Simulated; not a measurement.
# BaTiO3, a composed functional: a self-consistent calculation at fixed positions

Program: an electronic-structure code (development build), plane waves with its own PAW datasets. The cell matches entry 9014668 of the Crystallography Open Database, at 0.968 times its volume per atom.

## Input

Lengths are in Å, energies in eV and positions fractional. Keys for the starting density, mixing and convergence are left out.

```yaml
crystal:
  lattice:
    - [3.95497317, 0.0, 0.0]
    - [0.0, 3.95497317, 0.0]
    - [0.0, 0.0, 3.97811671]
  atoms:
    - { symbol: Ba, position: [0.0, 0.0, 0.0] }
    - { symbol: Ti, position: [0.5, 0.5, 0.5021] }
    - { symbol: O, position: [0.5, 0.5, 0.9847] }
    - { symbol: O, position: [0.5, 0.0, 0.513] }
    - { symbol: O, position: [0.0, 0.5, 0.513] }
kpoints:
  mp_grid: { grid: [5, 5, 5], shift: [0.5, 0.5, 0.0] }
magnetization:
  spin_polarized: false
scf:
  occupations: { method: fermi_dirac, width: 0.0859 }
  lower_state_search: "off"
hamiltonian:
  pseudopotentials: { kind: paw }
  xc: { exchange: { slater: 0.46, rpbe: 0.54 }, correlation: lyp }
basis:
  ecutwfc: 420
```

## Result

- Free energy: -9999.6110 eV per cell, -1999.9222 eV per atom (its zero depends on the PAW datasets)
- Energy extrapolated to zero smearing: -9999.6110 eV per cell
- Valence electrons: 40
- k-points at the start of the run: 18
- Spin: not polarised

Electrons near each atom are the smooth valence density's integral over a sphere (radii in Å: Ba 1.40, Ti 1.40, O 0.95). The spheres may overlap, only waves up to 11 Å⁻¹ are summed, and the values aren't ionic charges.

| Atom | Electrons |
|---|---|
| Ba 1 | 7.47 |
| Ti 2 | 11.88 |
| O 3 | 5.72 |
| O 4 | 5.72 |
| O 5 | 5.72 |

Long-wave Fourier components of the smooth valence density, as its integral over the cell times exp(-iG·r), in electrons:

| h k l | d, Å | Re | Im |
|---|---|---|---|
| 0 0 1 | 3.978 | -8.51 | 1.47 |
| 0 1 0 | 3.955 | -8.51 | 0.00 |
| 1 0 0 | 3.955 | -8.51 | 0.00 |
| 0 1 1 | 2.805 | 5.49 | -0.52 |
| 0 1 -1 | 2.805 | 5.49 | 0.52 |
| 1 0 1 | 2.805 | 5.49 | -0.52 |
| 1 0 -1 | 2.805 | 5.49 | 0.52 |
| 1 1 0 | 2.797 | 5.45 | 0.00 |
| 1 -1 0 | 2.797 | 5.45 | 0.00 |
| 1 1 1 | 2.288 | 6.88 | -0.16 |
| 1 1 -1 | 2.288 | 6.88 | 0.16 |
| 1 -1 1 | 2.288 | 6.88 | -0.16 |
| 1 -1 -1 | 2.288 | 6.88 | 0.16 |
| 0 0 2 | 1.989 | 14.5 | -0.52 |

This state isn't known to be the ground state.
